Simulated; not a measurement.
# NCH5, a composed functional: a self-consistent calculation at fixed positions

Program: an electronic-structure code (development build), plane waves with its own PAW datasets. The system is an isolated atom, molecule or cluster in a periodic box.

## Input

Lengths are in Å, energies in eV and positions fractional. Keys for the starting density, mixing and convergence are left out.

```yaml
crystal:
  lattice:
    - [9.624492, 0.0, 0.0]
    - [0.0, 10.414517, 0.0]
    - [0.0, 0.0, 9.374997]
  atoms:
    - { symbol: "N", position: [0.495095644, 0.439907582, 0.447748243] }
    - { symbol: C, position: [0.480436415, 0.564638121, 0.492815883] }
    - { symbol: H, position: [0.594957548, 0.428093824, 0.424546339] }
    - { symbol: H, position: [0.483034531, 0.374316697, 0.528739524] }
    - { symbol: H, position: [0.405042452, 0.566886769, 0.584178229] }
    - { symbol: H, position: [0.572544211, 0.617670002, 0.508339203] }
    - { symbol: H, position: [0.428096971, 0.625683303, 0.415821771] }
kpoints:
  mp_grid: { grid: [1, 1, 1], shift: [0.0, 0.0, 0.0] }
magnetization:
  spin_polarized: false
scf:
  occupations: { method: fixed }
  lower_state_search: "off"
hamiltonian:
  pseudopotentials: { kind: paw }
  xc:
    exchange: { pbe: { weight: 1.0, kappa: 1.269, mu: 0.2165 } }
    correlation: lyp
basis:
  ecutwfc: 420
```

## Result

- Free energy: -717.4876 eV per cell, -102.4982 eV per atom (its zero depends on the PAW datasets)
- Valence electrons: 14
- k-points at the start of the run: 1
- Spin: not polarised

Electrons near each atom are the smooth valence density's integral over a sphere (radii in Å: N 1.02, C 1.06, H 0.66). The spheres may overlap, only waves up to 11 Å⁻¹ are summed, and the values aren't ionic charges.

| Atom | Electrons |
|---|---|
| N 1 | 5.60 |
| C 2 | 4.90 |
| H 3 | 1.03 |
| H 4 | 0.95 |
| H 5 | 0.85 |
| H 6 | 0.94 |
| H 7 | 0.91 |

Long-wave Fourier components of the smooth valence density, as its integral over the cell times exp(-iG·r), in electrons:

| h k l | d, Å | Re | Im |
|---|---|---|---|
| 0 1 0 | 10.415 | -11.8 | 0.34 |
| 1 0 0 | 9.624 | -12.8 | -0.82 |
| 0 0 1 | 9.375 | -12.6 | -2.05 |
| 1 1 0 | 7.068 | 11.3 | 0.51 |
| 1 -1 0 | 7.068 | 10.4 | 0.88 |
| 0 1 1 | 6.968 | 10.1 | 1.40 |
| 0 1 -1 | 6.968 | 11.2 | -2.09 |
| 1 0 1 | 6.716 | 11.7 | 2.61 |
| 1 0 -1 | 6.716 | 11.5 | -1.24 |
| 1 1 1 | 5.644 | -9.87 | -2.14 |
| 1 1 -1 | 5.644 | -10.6 | 1.38 |
| 1 -1 1 | 5.644 | -10.1 | -2.33 |
| 1 -1 -1 | 5.644 | -8.86 | 0.77 |
| 0 2 0 | 5.207 | 6.66 | -0.24 |

This state isn't known to be the ground state.
